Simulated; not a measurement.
# Sr2F2Cl, a composed functional: a self-consistent calculation at fixed positions

Program: an electronic-structure code (development build), plane waves with its own PAW datasets. The cell is a crystal's, with a point defect. It was generated, and needn't be a real material.

## Input

Lengths are in Å, energies in eV and positions fractional. Keys for the starting density, mixing and convergence are left out.

```yaml
crystal:
  lattice:
    - [4.199866, -0.004819, 0.027367]
    - [-0.004819, 4.189197, 0.019149]
    - [0.046151, 0.032293, 7.02302]
  atoms:
    - { symbol: Sr, position: [0.241481, 0.232153, 0.205251] }
    - { symbol: Sr, position: [0.740227, 0.751188, 0.79772] }
    - { symbol: F, position: [0.756902, 0.241868, 0.998541] }
    - { symbol: F, position: [0.228036, 0.742339, 0.005058] }
    - { symbol: Cl, position: [0.757317, 0.753934, 0.358864] }
kpoints:
  mp_grid: { grid: [4, 4, 3], shift: [0.0, 0.5, 0.0] }
magnetization:
  spin_polarized: false
scf:
  occupations: { method: fermi_dirac }
  lower_state_search: "off"
hamiltonian:
  pseudopotentials: { kind: paw }
  xc: { exchange: r2scan, correlation: pbesol }
basis:
  ecutwfc: 500
```

## Result

- Free energy: -9843.6904 eV per cell, -1968.7381 eV per atom (its zero depends on the PAW datasets)
- Energy extrapolated to zero smearing: -9843.6633 eV per cell
- Valence electrons: 41
- k-points at the start of the run: 24
- Spin: not polarised

Electrons near each atom are the smooth valence density's integral over a sphere (radii in Å: Sr 1.40, F 0.96, Cl 1.28). The spheres may overlap, only waves up to 11 Å⁻¹ are summed, and the values aren't ionic charges.

| Atom | Electrons |
|---|---|
| Sr 1 | 7.96 |
| Sr 2 | 7.96 |
| F 3 | 6.76 |
| F 4 | 6.76 |
| Cl 5 | 6.27 |

Long-wave Fourier components of the smooth valence density, as its integral over the cell times exp(-iG·r), in electrons:

| h k l | d, Å | Re | Im |
|---|---|---|---|
| 0 0 1 | 7.022 | 14.3 | -4.98 |
| 1 0 0 | 4.200 | 1.34 | 5.00 |
| 0 1 0 | 4.189 | 0.91 | 4.98 |
| 1 0 1 | 3.625 | -6.49 | -3.42 |
| 0 1 1 | 3.612 | -6.77 | -3.29 |
| 1 0 -1 | 3.584 | 8.32 | -1.79 |
| 0 1 -1 | 3.583 | 6.99 | -1.99 |
| 0 0 2 | 3.511 | 2.00 | 4.00 |
| 1 -1 0 | 2.969 | 1.66 | 0.00 |
| 1 1 0 | 2.962 | -1.63 | 0.32 |
| 1 1 1 | 2.745 | 9.86 | 2.83 |
| 1 -1 1 | 2.738 | -10.7 | -2.17 |
| 1 -1 -1 | 2.732 | -9.52 | 2.33 |
| 1 1 -1 | 2.714 | 10.3 | -1.54 |

This state isn't known to be the ground state.
